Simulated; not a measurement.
# Ba4Fe8S12, r2SCAN +U: a self-consistent calculation at fixed positions

Program: an electronic-structure code (development build), plane waves with its own PAW datasets. The cell is disordered. It was generated, and needn't be a real material.

## Input

Lengths are in Å, energies in eV and positions fractional. Keys for the starting density, mixing and convergence are left out.

```yaml
crystal:
  lattice:
    - [9.810478, -0.180495, 1.374179]
    - [0.087988, 7.851553, 0.092471]
    - [0.286222, -0.336384, 7.423169]
  atoms:
    - { symbol: Ba, position: [0.62478, 0.245327, 0.719793] }
    - { symbol: Ba, position: [0.343003, 0.538029, 0.112624] }
    - { symbol: Ba, position: [0.363233, 0.031887, 0.092587] }
    - { symbol: Ba, position: [0.26346, 0.009257, 0.614682] }
    - { symbol: Fe, position: [0.119223, 0.284324, 0.946687], spin: 4.0 }
    - { symbol: Fe, position: [0.725145, 0.952992, 0.988428], spin: 4.0 }
    - { symbol: Fe, position: [0.83458, 0.337051, 0.015645], spin: 4.0 }
    - { symbol: Fe, position: [0.844012, 0.942294, 0.520878], spin: 4.0 }
    - { symbol: Fe, position: [0.625346, 0.191952, 0.270951], spin: 4.0 }
    - { symbol: Fe, position: [0.695473, 0.636035, 0.559902], spin: 4.0 }
    - { symbol: Fe, position: [0.994974, 0.410582, 0.64717], spin: 4.0 }
    - { symbol: Fe, position: [0.249632, 0.580369, 0.582608], spin: 4.0 }
    - { symbol: S, position: [0.702074, 0.622939, 0.919744] }
    - { symbol: S, position: [0.088205, 0.65005, 0.899093] }
    - { symbol: S, position: [0.08693, 0.886329, 0.317606] }
    - { symbol: S, position: [0.09061, 0.268631, 0.31143] }
    - { symbol: S, position: [0.496972, 0.464971, 0.441135] }
    - { symbol: S, position: [0.001231, 0.593493, 0.350309] }
    - { symbol: S, position: [0.881765, 0.802335, 0.188424] }
    - { symbol: S, position: [0.51353, 0.78764, 0.398894] }
    - { symbol: S, position: [0.952677, 0.101994, 0.777636] }
    - { symbol: S, position: [0.828483, 0.367651, 0.37046] }
    - { symbol: S, position: [0.068356, 0.954342, 0.99559] }
    - { symbol: S, position: [0.472547, 0.767286, 0.764626] }
kpoints:
  mp_grid: { grid: [2, 3, 3], shift: [0.5, 0.5, 0.5] }
magnetization:
  spin_polarized: true
scf:
  occupations: { method: fermi_dirac }
hamiltonian:
  pseudopotentials: { kind: paw }
  xc: r2scan
  hubbard: { projectors: atomic, sites: [{ species: Fe, l: d, u_eff: 1.18 }] }
basis:
  ecutwfc: 500
```

## Result

- Free energy: -70608.6513 eV per cell, -2942.0271 eV per atom (its zero depends on the PAW datasets)
- Energy extrapolated to zero smearing: -70608.4599 eV per cell
- Valence electrons: 240
- k-points at the start of the run: 9
- Spin: collinear

Electrons near each atom are the smooth valence density's integral over a sphere (radii in Å: Ba 1.40, Fe 1.40, S 1.32). The spheres may overlap, only waves up to 11 Å⁻¹ are summed, and the values aren't ionic charges. The spin moments are the program's own, from other spheres that don't overlap.

| Atom | Electrons | Spin moment, μB |
|---|---|---|
| Ba 1 | 7.38 | -0.04 |
| Ba 2 | 7.34 | 0.01 |
| Ba 3 | 7.39 | 0.01 |
| Ba 4 | 7.38 | 0.00 |
| Fe 5 | 15.07 | 3.15 |
| Fe 6 | 14.91 | 3.32 |
| Fe 7 | 14.93 | 3.31 |
| Fe 8 | 14.91 | 3.30 |
| Fe 9 | 15.01 | 3.15 |
| Fe 10 | 14.90 | 3.49 |
| Fe 11 | 14.94 | 3.29 |
| Fe 12 | 14.86 | 3.31 |
| S 13 | 5.15 | 0.04 |
| S 14 | 5.15 | 0.02 |
| S 15 | 5.27 | -0.01 |
| S 16 | 5.20 | 0.01 |
| S 17 | 5.28 | -0.03 |
| S 18 | 5.19 | -0.04 |
| S 19 | 5.21 | -0.21 |
| S 20 | 5.17 | -0.13 |
| S 21 | 5.32 | 0.03 |
| S 22 | 5.30 | 0.00 |
| S 23 | 5.28 | -0.10 |
| S 24 | 5.24 | -0.05 |

Long-wave Fourier components of the smooth valence density, as its integral over the cell times exp(-iG·r), in electrons:

| h k l | d, Å | Re | Im |
|---|---|---|---|
| 1 0 0 | 9.751 | 25.5 | 28.6 |
| 0 1 0 | 7.848 | -8.41 | -11.7 |
| 0 0 1 | 7.314 | -5.95 | 8.61 |
| 1 0 1 | 6.423 | 14.8 | 12.4 |
| 1 1 0 | 6.115 | -3.04 | -1.06 |
| 1 -1 0 | 6.113 | -11.0 | 30.9 |
| 0 1 -1 | 5.440 | 25.0 | -13.2 |
| 1 0 -1 | 5.409 | 0.32 | -13.5 |
| 0 1 1 | 5.266 | 12.1 | -39.3 |
| 1 -1 1 | 5.041 | -28.5 | 11.3 |
| 1 1 1 | 4.903 | 11.7 | -18.1 |
| 2 0 0 | 4.875 | -20.4 | -15.0 |
| 1 1 -1 | 4.505 | -26.2 | 2.22 |
| 2 0 1 | 4.436 | -1.95 | -8.93 |

This state isn't known to be the ground state.
